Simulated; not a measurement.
# Ba3Sn2S8, PBE: a self-consistent calculation at fixed positions

Program: an electronic-structure code (development build), plane waves with its own PAW datasets. The cell is a known structure type with other elements put in, at an estimated volume. It was generated, and needn't be a real material.

## Input

Lengths are in Å, energies in eV and positions fractional. Keys for the starting density, mixing and convergence are left out.

```yaml
crystal:
  lattice:
    - [3.294557, 5.706337, 0.0]
    - [-3.294557, 5.706337, 0.0]
    - [0.0, -3.804221, 8.059678]
  atoms:
    - { symbol: Ba, position: [0.0, 0.0, 0.0] }
    - { symbol: Ba, position: [0.20584, 0.20584, 0.61752] }
    - { symbol: Ba, position: [0.79416, 0.79416, 0.38248] }
    - { symbol: Sn, position: [0.4069, 0.40691, 0.22071] }
    - { symbol: Sn, position: [0.5931, 0.59309, 0.77929] }
    - { symbol: S, position: [0.2747, 0.7536, 0.303] }
    - { symbol: S, position: [0.2747, 0.2747, 0.303] }
    - { symbol: S, position: [0.7536, 0.2747, 0.303] }
    - { symbol: S, position: [0.7253, 0.2464, 0.697] }
    - { symbol: S, position: [0.2464, 0.7253, 0.697] }
    - { symbol: S, position: [0.7253, 0.7253, 0.697] }
    - { symbol: S, position: [0.32693, 0.32694, 0.9808] }
    - { symbol: S, position: [0.67307, 0.67306, 0.0192] }
kpoints:
  mp_grid: { grid: [3, 3, 3], shift: [0.0, 0.0, 0.5] }
magnetization:
  spin_polarized: false
scf:
  occupations: { method: fermi_dirac }
  lower_state_search: "off"
hamiltonian:
  pseudopotentials: { kind: paw }
  xc: pbe
basis:
  ecutwfc: 420
```

## Result

- Free energy: -37105.2774 eV per cell, -2854.2521 eV per atom (its zero depends on the PAW datasets)
- Energy extrapolated to zero smearing: -37105.1210 eV per cell
- Valence electrons: 106
- k-points at the start of the run: 6
- Spin: not polarised

Electrons near each atom are the smooth valence density's integral over a sphere (radii in Å: Ba 1.40, Sn 1.40, S 1.32). The spheres may overlap, only waves up to 11 Å⁻¹ are summed, and the values aren't ionic charges.

| Atom | Electrons |
|---|---|
| Ba 1 | 7.35 |
| Ba 2 | 7.37 |
| Ba 3 | 7.37 |
| Sn 4 | 14.59 |
| Sn 5 | 14.59 |
| S 6 | 5.89 |
| S 7 | 5.89 |
| S 8 | 5.89 |
| S 9 | 5.89 |
| S 10 | 5.89 |
| S 11 | 5.89 |
| S 12 | 5.87 |
| S 13 | 5.87 |

Long-wave Fourier components of the smooth valence density, as its integral over the cell times exp(-iG·r), in electrons:

| h k l | d, Å | Re | Im |
|---|---|---|---|
| 0 0 1 | 8.060 | 0.83 | 0.00 |
| 1 0 0 | 5.554 | -15.7 | 0.00 |
| 0 1 0 | 5.554 | -15.7 | 0.00 |
| 1 1 -1 | 5.554 | -15.7 | 0.00 |
| 1 0 -1 | 5.160 | 8.32 | 0.00 |
| 0 1 -1 | 5.160 | 8.32 | 0.00 |
| 1 1 0 | 5.160 | 8.32 | 0.00 |
| 1 0 1 | 4.149 | -13.3 | 0.00 |
| 1 1 -2 | 4.149 | -13.3 | 0.00 |
| 0 1 1 | 4.149 | -13.3 | 0.00 |
| 0 0 2 | 4.030 | -23.2 | 0.00 |
| 1 0 -2 | 3.689 | 24.8 | 0.00 |
| 0 1 -2 | 3.689 | 24.8 | 0.00 |
| 1 1 1 | 3.689 | 24.8 | 0.00 |

This state isn't known to be the ground state.
